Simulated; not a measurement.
# MnV, PBE: a self-consistent calculation at fixed positions

Program: an electronic-structure code (development build), plane waves with its own PAW datasets. The cell is disordered. It was generated, and needn't be a real material.

## Input

Lengths are in Å, energies in eV and positions fractional. Keys for the starting density, mixing and convergence are left out.

```yaml
crystal:
  lattice:
    - [2.587552, -0.685579, 0.326245]
    - [0.32836, 3.193981, -0.26386]
    - [0.079365, -0.483186, 3.10308]
  atoms:
    - { symbol: Mn, position: [0.982445, 0.192311, 0.350874] }
    - { symbol: V, position: [0.474892, 0.657302, 0.896529] }
kpoints:
  mp_grid: { grid: [7, 6, 6], shift: [0.0, 0.5, 0.5] }
magnetization:
  spin_polarized: false
scf:
  occupations: { method: fermi_dirac }
  lower_state_search: "off"
hamiltonian:
  pseudopotentials: { kind: paw }
  xc: pbe
basis:
  ecutwfc: 420
```

## Result

- Free energy: -6810.8817 eV per cell, -3405.4409 eV per atom (its zero depends on the PAW datasets)
- Energy extrapolated to zero smearing: -6810.8477 eV per cell
- Valence electrons: 28
- k-points at the start of the run: 126
- Spin: not polarised

Electrons near each atom are the smooth valence density's integral over a sphere (radii in Å: Mn 1.40, V 1.40). The spheres may overlap, only waves up to 11 Å⁻¹ are summed, and the values aren't ionic charges.

| Atom | Electrons |
|---|---|
| Mn 1 | 14.99 |
| V 2 | 12.58 |

Long-wave Fourier components of the smooth valence density, as its integral over the cell times exp(-iG·r), in electrons:

| h k l | d, Å | Re | Im |
|---|---|---|---|
| 0 1 0 | 3.109 | -0.94 | -2.84 |
| 0 0 1 | 3.022 | 0.49 | -3.39 |
| 1 0 0 | 2.630 | 2.06 | -0.15 |
| 0 1 -1 | 2.433 | 5.34 | 14.5 |
| 1 0 1 | 2.151 | -8.25 | -11.4 |
| 1 -1 0 | 2.147 | 4.52 | 13.3 |
| 1 -1 1 | 2.023 | 3.52 | -0.23 |
| 0 1 1 | 1.972 | -12.2 | 3.79 |
| 1 1 0 | 1.892 | 6.72 | -10.1 |
| 1 0 -1 | 1.850 | -9.10 | 7.42 |
| 1 1 -1 | 1.616 | 2.90 | 0.93 |
| 1 1 1 | 1.591 | -1.48 | 0.19 |
| 1 -1 -1 | 1.565 | -1.57 | -0.10 |
| 0 2 0 | 1.554 | -5.61 | -7.22 |

This state isn't known to be the ground state.
